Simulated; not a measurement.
# PbTiO3, HSE06: a self-consistent calculation at fixed positions

Program: an electronic-structure code (development build), plane waves with its own PAW datasets. The cell matches entry 2107532 of the Crystallography Open Database, at 0.976 times its volume per atom.

## Input

Lengths are in Å, energies in eV and positions fractional. Keys for the starting density, mixing and convergence are left out.

```yaml
crystal:
  lattice:
    - [3.93510759, 0.0, 0.0]
    - [0.0, 3.93510759, 0.0]
    - [0.0, 0.0, 3.93510759]
  atoms:
    - { symbol: Pb, position: [0.0, 0.0, 0.0] }
    - { symbol: Ti, position: [0.5, 0.5, 0.5], spin: 1.0 }
    - { symbol: O, position: [0.0, 0.5, 0.5] }
    - { symbol: O, position: [0.5, 0.0, 0.5] }
    - { symbol: O, position: [0.5, 0.5, 0.0] }
kpoints:
  mp_grid: { grid: [3, 3, 3], shift: [0, 0, 0] }
magnetization:
  spin_polarized: true
scf:
  occupations: { method: gaussian, width: 0.0189 }
hamiltonian:
  pseudopotentials: { kind: paw }
  xc: hse06
basis:
  ecutwfc: 420
```

## Result

The hybrid ran on the mesh above. Its free energy and density were then corrected to a 5×5×5 mesh, by adding the change that a PBE run showed between the two meshes.

- Free energy: -16114.7679 eV per cell, -3222.9536 eV per atom (its zero depends on the PAW datasets)
- Valence electrons: 44
- k-points at the start of the run: 4
- Spin: collinear, with every site's spin moment under 0.01 μB

Electrons near each atom are the smooth valence density's integral over a sphere (radii in Å: Pb 1.40, Ti 1.40, O 0.95). The spheres may overlap, only waves up to 11 Å⁻¹ are summed, and the values aren't ionic charges.

| Atom | Electrons |
|---|---|
| Pb 1 | 11.75 |
| Ti 2 | 11.82 |
| O 3 | 5.74 |
| O 4 | 5.74 |
| O 5 | 5.74 |

Long-wave Fourier components of the smooth valence density, as its integral over the cell times exp(-iG·r), in electrons:

| h k l | d, Å | Re | Im |
|---|---|---|---|
| 0 0 1 | 3.935 | -4.32 | 0.00 |
| 0 1 0 | 3.935 | -4.32 | 0.00 |
| 1 0 0 | 3.935 | -4.32 | 0.00 |
| 0 1 1 | 2.783 | 9.22 | 0.00 |
| 0 1 -1 | 2.783 | 9.22 | 0.00 |
| 1 0 1 | 2.783 | 9.22 | 0.00 |
| 1 0 -1 | 2.783 | 9.22 | 0.00 |
| 1 1 0 | 2.783 | 9.22 | 0.00 |
| 1 -1 0 | 2.783 | 9.22 | 0.00 |
| 1 1 1 | 2.272 | 10.6 | 0.00 |
| 1 1 -1 | 2.272 | 10.6 | 0.00 |
| 1 -1 1 | 2.272 | 10.6 | 0.00 |
| 1 -1 -1 | 2.272 | 10.6 | 0.00 |
| 0 0 2 | 1.968 | 17.7 | 0.00 |

This state isn't known to be the ground state. A hybrid can settle in a wrong state on a partly filled d or f shell, so these values are doubtful.
